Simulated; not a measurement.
# Be2Se2, HSE06: a self-consistent calculation at fixed positions

Program: an electronic-structure code (development build), plane waves with its own PAW datasets. The cell is strained, with displaced atoms. It was generated, and needn't be a real material.

## Input

Lengths are in Å, energies in eV and positions fractional. Keys for the starting density, mixing and convergence are left out.

```yaml
crystal:
  lattice:
    - [-2.504545, 0.021599, 2.509101]
    - [2.543352, 0.030848, 2.547908]
    - [0.00925, 5.054511, 0.052447]
  atoms:
    - { symbol: Be, position: [0.981736, 0.938813, 0.006265] }
    - { symbol: Be, position: [0.480708, 0.474487, 0.438266] }
    - { symbol: Se, position: [0.083475, 0.580037, 0.254058] }
    - { symbol: Se, position: [0.488299, 0.998799, 0.779992] }
kpoints:
  mp_grid: { grid: [4, 3, 2], shift: [0, 0, 0] }
magnetization:
  spin_polarized: false
scf:
  occupations: { method: fermi_dirac, width: 0.0201 }
hamiltonian:
  pseudopotentials: { kind: paw }
  xc: hse06
basis:
  ecutwfc: 420
```

## Result

The hybrid ran on the mesh above. Its free energy and density were then corrected to a 5×5×4 mesh, by adding the change that a PBE run showed between the two meshes.

- Free energy: -11127.2961 eV per cell, -2781.8240 eV per atom (its zero depends on the PAW datasets)
- Valence electrons: 36
- k-points at the start of the run: 14
- Spin: not polarised

Electrons near each atom are the smooth valence density's integral over a sphere (radii in Å: Be 1.31, Se 1.40). The spheres may overlap, only waves up to 11 Å⁻¹ are summed, and the values aren't ionic charges.

| Atom | Electrons |
|---|---|
| Be 1 | 2.85 |
| Be 2 | 2.72 |
| Se 3 | 15.65 |
| Se 4 | 15.27 |

Long-wave Fourier components of the smooth valence density, as its integral over the cell times exp(-iG·r), in electrons:

| h k l | d, Å | Re | Im |
|---|---|---|---|
| 0 0 1 | 5.054 | 2.35 | -0.68 |
| 0 1 0 | 3.600 | 1.43 | 6.17 |
| 1 0 0 | 3.545 | -1.53 | -6.97 |
| 0 1 1 | 2.956 | 8.41 | 20.5 |
| 1 0 1 | 2.919 | -5.98 | -19.6 |
| 0 1 -1 | 2.908 | -1.92 | -20.0 |
| 1 0 -1 | 2.886 | 3.35 | 19.6 |
| 1 1 0 | 2.528 | -14.0 | 7.81 |
| 0 0 2 | 2.527 | -18.1 | 4.27 |
| 1 -1 0 | 2.524 | -18.7 | -0.52 |
| 1 1 1 | 2.280 | 6.85 | -4.42 |
| 1 -1 -1 | 2.261 | -2.14 | -0.41 |
| 1 -1 1 | 2.255 | -0.61 | -0.17 |
| 1 1 -1 | 2.242 | -9.74 | 3.82 |

This state isn't known to be the ground state.
